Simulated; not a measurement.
# Ba2S5Ta2, r2SCAN: a self-consistent calculation at fixed positions

Program: an electronic-structure code (development build), plane waves with its own PAW datasets. The cell is a crystal's, with a point defect. It was generated, and needn't be a real material.

## Input

Lengths are in Å, energies in eV and positions fractional. Keys for the starting density, mixing and convergence are left out.

```yaml
crystal:
  lattice:
    - [6.904599, -0.000437, -4.8e-05]
    - [-3.452678, 5.979763, -0.000448]
    - [-4.0e-05, -0.000458, 5.792037]
  atoms:
    - { symbol: Ba, position: [0.367055, 0.683831, 0.739505] }
    - { symbol: Ba, position: [0.658761, 0.325144, 0.249791] }
    - { symbol: S, position: [0.821563, 0.167272, 0.736712] }
    - { symbol: S, position: [0.659184, 0.840708, 0.264443] }
    - { symbol: S, position: [0.833933, 0.667015, 0.762815] }
    - { symbol: S, position: [0.143855, 0.825198, 0.248711] }
    - { symbol: S, position: [0.332049, 0.169306, 0.751785] }
    - { symbol: Ta, position: [0.995856, 0.003182, 0.013315] }
    - { symbol: Ta, position: [0.998905, 0.989658, 0.49724] }
kpoints:
  mp_grid: { grid: [3, 3, 3], shift: [0.0, 0.0, 0.0] }
magnetization:
  spin_polarized: false
scf:
  occupations: { method: fermi_dirac, width: 0.0104 }
  lower_state_search: "off"
hamiltonian:
  pseudopotentials: { kind: paw }
  xc: r2scan
basis:
  ecutwfc: 500
```

## Result

- Free energy: -36360.1017 eV per cell, -4040.0113 eV per atom (its zero depends on the PAW datasets)
- Energy extrapolated to zero smearing: -36360.1009 eV per cell
- Valence electrons: 76
- k-points at the start of the run: 14
- Spin: not polarised

Electrons near each atom are the smooth valence density's integral over a sphere (radii in Å: Ba 1.40, S 1.32, Ta 1.40). The spheres may overlap, only waves up to 11 Å⁻¹ are summed, and the values aren't ionic charges.

| Atom | Electrons |
|---|---|
| Ba 1 | 7.29 |
| Ba 2 | 7.28 |
| S 3 | 5.40 |
| S 4 | 5.48 |
| S 5 | 5.47 |
| S 6 | 5.57 |
| S 7 | 5.44 |
| Ta 8 | 11.22 |
| Ta 9 | 11.30 |

Long-wave Fourier components of the smooth valence density, as its integral over the cell times exp(-iG·r), in electrons:

| h k l | d, Å | Re | Im |
|---|---|---|---|
| 1 -1 0 | 5.980 | 17.0 | -4.15 |
| 0 1 0 | 5.979 | 22.4 | 4.79 |
| 1 0 0 | 5.979 | 15.2 | 5.74 |
| 0 0 1 | 5.792 | -0.87 | 3.74 |
| 0 1 -1 | 4.161 | -1.02 | 1.85 |
| 1 -1 1 | 4.161 | -5.46 | 0.95 |
| 1 0 -1 | 4.160 | -4.54 | 0.27 |
| 1 -1 -1 | 4.160 | 6.10 | -1.75 |
| 1 0 1 | 4.160 | 5.34 | -0.17 |
| 0 1 1 | 4.160 | 0.26 | -3.46 |
| 1 -2 0 | 3.453 | 20.2 | -0.46 |
| 2 -1 0 | 3.452 | 13.7 | -2.90 |
| 1 1 0 | 3.452 | 19.9 | 0.59 |
| 2 -2 0 | 2.990 | 2.15 | -2.86 |

This state isn't known to be the ground state.
